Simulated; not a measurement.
# Hf2H, HSE06: a self-consistent calculation at fixed positions

Program: an electronic-structure code (development build), plane waves with its own PAW datasets. The cell is a known structure type with other elements put in, at an estimated volume. It was generated, and needn't be a real material.

## Input

Lengths are in Å, energies in eV and positions fractional. Keys for the starting density, mixing and convergence are left out.

```yaml
crystal:
  lattice:
    - [0.0, 2.949487, 0.0]
    - [2.949487, 0.0, 0.0]
    - [1.474743, 1.474743, -5.297418]
  atoms:
    - { symbol: Hf, position: [0.34, 0.34, 0.32] }
    - { symbol: Hf, position: [0.66, 0.66, 0.68] }
    - { symbol: H, position: [0.0, 0.0, 0.0] }
kpoints:
  mp_grid: { grid: [4, 4, 2], shift: [0, 0, 0] }
magnetization:
  spin_polarized: false
scf:
  occupations: { method: methfessel_paxton, width: 0.0112 }
hamiltonian:
  pseudopotentials: { kind: paw }
  xc: hse06
basis:
  ecutwfc: 420
```

## Result

The hybrid ran on the mesh above. Its free energy and density were then corrected to a 6×6×4 mesh, by adding the change that a PBE run showed between the two meshes.

- Free energy: -31457.6252 eV per cell, -10485.8751 eV per atom (its zero depends on the PAW datasets)
- Valence electrons: 53
- k-points at the start of the run: 14
- Spin: not polarised

Electrons near each atom are the smooth valence density's integral over a sphere (radii in Å: Hf 1.40, H 0.66). The spheres may overlap, only waves up to 11 Å⁻¹ are summed, and the values aren't ionic charges.

| Atom | Electrons |
|---|---|
| Hf 1 | 24.28 |
| Hf 2 | 24.28 |
| H 3 | 0.55 |

Long-wave Fourier components of the smooth valence density, as its integral over the cell times exp(-iG·r), in electrons:

| h k l | d, Å | Re | Im |
|---|---|---|---|
| 0 0 1 | 5.297 | -18.4 | 0.00 |
| 0 1 1 | 2.841 | -17.2 | 0.00 |
| 1 0 1 | 2.841 | -17.2 | 0.00 |
| 0 1 0 | 2.841 | -17.2 | 0.00 |
| 1 0 0 | 2.841 | -17.2 | 0.00 |
| 0 0 2 | 2.649 | -19.4 | 0.00 |
| 0 1 2 | 2.264 | 27.9 | 0.00 |
| 1 0 2 | 2.264 | 27.9 | 0.00 |
| 0 1 -1 | 2.264 | 27.9 | 0.00 |
| 1 0 -1 | 2.264 | 27.9 | 0.00 |
| 1 -1 0 | 2.086 | 25.9 | 0.00 |
| 1 1 1 | 2.086 | 25.9 | 0.00 |
| 1 -1 1 | 1.941 | -9.43 | 0.00 |
| 1 -1 -1 | 1.941 | -9.43 | 0.00 |

This state isn't known to be the ground state.
